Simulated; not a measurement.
# Pt10V5, a composed functional +U: a self-consistent calculation at fixed positions

Program: an electronic-structure code (development build), plane waves with its own PAW datasets. The cell is a slab in vacuum. It was generated, and needn't be a real material.

## Input

Lengths are in Å, energies in eV and positions fractional. Keys for the starting density, mixing and convergence are left out.

```yaml
crystal:
  lattice:
    - [3.772684, 0.0, 0.0]
    - [-0.000146, 2.710721, 0.0]
    - [0.0, 0.0, 36.1749517]
  atoms:
    - { symbol: Pt, position: [0.276567, 0.718031, 0.23496922] }
    - { symbol: Pt, position: [0.761704, 0.294433, 0.35245657] }
    - { symbol: Pt, position: [0.269979, 0.746678, 0.46394927] }
    - { symbol: Pt, position: [0.791829, 0.185274, 0.57533919] }
    - { symbol: Pt, position: [0.299677, 0.794295, 0.6918573] }
    - { symbol: Pt, position: [0.243431, 0.729053, 0.30805266] }
    - { symbol: Pt, position: [0.736987, 0.300327, 0.4242123] }
    - { symbol: Pt, position: [0.220201, 0.784348, 0.5390162] }
    - { symbol: Pt, position: [0.734434, 0.223135, 0.6469573] }
    - { symbol: Pt, position: [0.242492, 0.672541, 0.76503079] }
    - { symbol: V, position: [0.781955, 0.21472, 0.27819323], spin: 2.0 }
    - { symbol: V, position: [0.297471, 0.780971, 0.38236442], spin: -2.0 }
    - { symbol: V, position: [0.744898, 0.227836, 0.50115569], spin: 2.0 }
    - { symbol: V, position: [0.251147, 0.797055, 0.6101187], spin: -2.0 }
    - { symbol: V, position: [0.749302, 0.306249, 0.72924721], spin: 2.0 }
kpoints:
  mp_grid: { grid: [5, 7, 1], shift: [0.0, 0.0, 0.0] }
magnetization:
  spin_polarized: true
scf:
  occupations: { method: fermi_dirac }
hamiltonian:
  pseudopotentials: { kind: paw }
  xc: { exchange: { pbe: 0.51, rpbe: 0.49 }, correlation: vwn5 }
  hubbard:
    projectors: all-electron-ortho-atomic
    sites: [{ species: V, l: d, u_eff: 3.62 }]
efield:
  axis: 3
  dipole_correction: true
basis:
  ecutwfc: 420
```

## Result

- Free energy: -140897.4782 eV per cell, -9393.1652 eV per atom (its zero depends on the PAW datasets)
- Energy extrapolated to zero smearing: -140897.3368 eV per cell
- Valence electrons: 245
- k-points at the start of the run: 18
- Spin: collinear

Electrons near each atom are the smooth valence density's integral over a sphere (radii in Å: Pt 1.40, V 1.40). The spheres may overlap, only waves up to 11 Å⁻¹ are summed, and the values aren't ionic charges. The spin moments are the program's own, from other spheres that don't overlap.

| Atom | Electrons | Spin moment, μB |
|---|---|---|
| Pt 1 | 16.98 | 0.04 |
| Pt 2 | 17.47 | 0.03 |
| Pt 3 | 17.33 | -0.01 |
| Pt 4 | 17.64 | 0.01 |
| Pt 5 | 17.30 | -0.01 |
| Pt 6 | 17.45 | 0.00 |
| Pt 7 | 17.35 | 0.01 |
| Pt 8 | 17.56 | 0.01 |
| Pt 9 | 17.32 | 0.03 |
| Pt 10 | 17.11 | 0.05 |
| V 11 | 12.45 | 2.07 |
| V 12 | 12.56 | -1.88 |
| V 13 | 12.44 | 2.05 |
| V 14 | 12.60 | -1.80 |
| V 15 | 12.42 | 2.21 |

Long-wave Fourier components of the smooth valence density, as its integral over the cell times exp(-iG·r), in electrons:

| h k l | d, Å | Re | Im |
|---|---|---|---|
| 0 0 1 | 36.175 | -134 | -0.04 |
| 0 0 2 | 18.087 | -26.8 | 0.54 |
| 0 0 3 | 12.058 | 34.4 | 1.38 |
| 0 0 4 | 9.044 | 24.2 | -5.43 |
| 0 0 5 | 7.235 | -9.78 | 5.59 |
| 0 0 6 | 6.029 | -21.6 | -0.13 |
| 0 0 7 | 5.168 | 2.43 | -3.83 |
| 0 0 8 | 4.522 | 8.80 | 1.98 |
| 0 0 9 | 4.019 | 13.4 | -0.26 |
| 1 0 0 | 3.773 | -3.55 | -15.5 |
| 1 0 1 | 3.752 | 0.29 | -5.31 |
| 1 0 -1 | 3.752 | 0.93 | -4.62 |
| 1 0 2 | 3.693 | 2.55 | 15.8 |
| 1 0 -2 | 3.693 | 5.02 | 19.4 |

This state isn't known to be the ground state.
